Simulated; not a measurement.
# Mg2Br4, HSE06: a self-consistent calculation at fixed positions

Program: an electronic-structure code (development build), plane waves with its own PAW datasets. The cell is strained, with displaced atoms. It was generated, and needn't be a real material.

## Input

Lengths are in Å, energies in eV and positions fractional. Keys for the starting density, mixing and convergence are left out.

```yaml
crystal:
  lattice:
    - [5.649387, 3.370303, 0.109268]
    - [-1.834574, 3.286204, 0.044423]
    - [3.795252, 0.157087, 6.30543]
  atoms:
    - { symbol: Mg, position: [0.002504, 0.929974, 0.977338] }
    - { symbol: Mg, position: [0.468807, 0.536821, 0.014586] }
    - { symbol: Br, position: [0.025857, 0.61479, 0.254133] }
    - { symbol: Br, position: [0.530204, 0.063646, 0.246847] }
    - { symbol: Br, position: [0.53229, 0.817343, 0.697942] }
    - { symbol: Br, position: [0.956115, 0.423006, 0.750942] }
kpoints:
  mp_grid: { grid: [2, 3, 2], shift: [0, 0, 0] }
magnetization:
  spin_polarized: false
scf:
  occupations: { method: fermi_dirac, width: 0.1303 }
hamiltonian:
  pseudopotentials: { kind: paw }
  xc: hse06
basis:
  ecutwfc: 420
```

## Result

The hybrid ran on the mesh above. Its free energy and density were then corrected to a 3×5×3 mesh, by adding the change that a PBE run showed between the two meshes.

- Free energy: -14996.8825 eV per cell, -2499.4804 eV per atom (its zero depends on the PAW datasets)
- Valence electrons: 48
- k-points at the start of the run: 8
- Spin: not polarised

Electrons near each atom are the smooth valence density's integral over a sphere (radii in Å: Mg 1.40, Br 1.40). The spheres may overlap, only waves up to 11 Å⁻¹ are summed, and the values aren't ionic charges.

| Atom | Electrons |
|---|---|
| Mg 1 | 8.89 |
| Mg 2 | 8.90 |
| Br 3 | 6.14 |
| Br 4 | 6.16 |
| Br 5 | 6.10 |
| Br 6 | 6.18 |

Long-wave Fourier components of the smooth valence density, as its integral over the cell times exp(-iG·r), in electrons:

| h k l | d, Å | Re | Im |
|---|---|---|---|
| 0 0 1 | 6.269 | 15.7 | 0.20 |
| 1 0 1 | 5.901 | -0.92 | 0.08 |
| 1 0 0 | 5.745 | 0.02 | 0.94 |
| 0 1 0 | 3.626 | -1.71 | 7.82 |
| 0 1 -1 | 3.580 | -0.18 | 4.71 |
| 1 0 2 | 3.580 | -0.48 | 2.87 |
| 1 0 -1 | 3.476 | 2.84 | -3.48 |
| 1 1 0 | 3.305 | 4.52 | 2.20 |
| 2 0 1 | 3.287 | 10.4 | 2.94 |
| 1 -1 1 | 3.226 | 7.83 | 1.27 |
| 0 0 2 | 3.135 | 2.02 | -1.18 |
| 1 1 1 | 2.969 | 21.0 | 4.06 |
| 2 0 2 | 2.951 | 3.19 | 3.08 |
| 1 1 -1 | 2.881 | 6.46 | 2.54 |

This state isn't known to be the ground state.
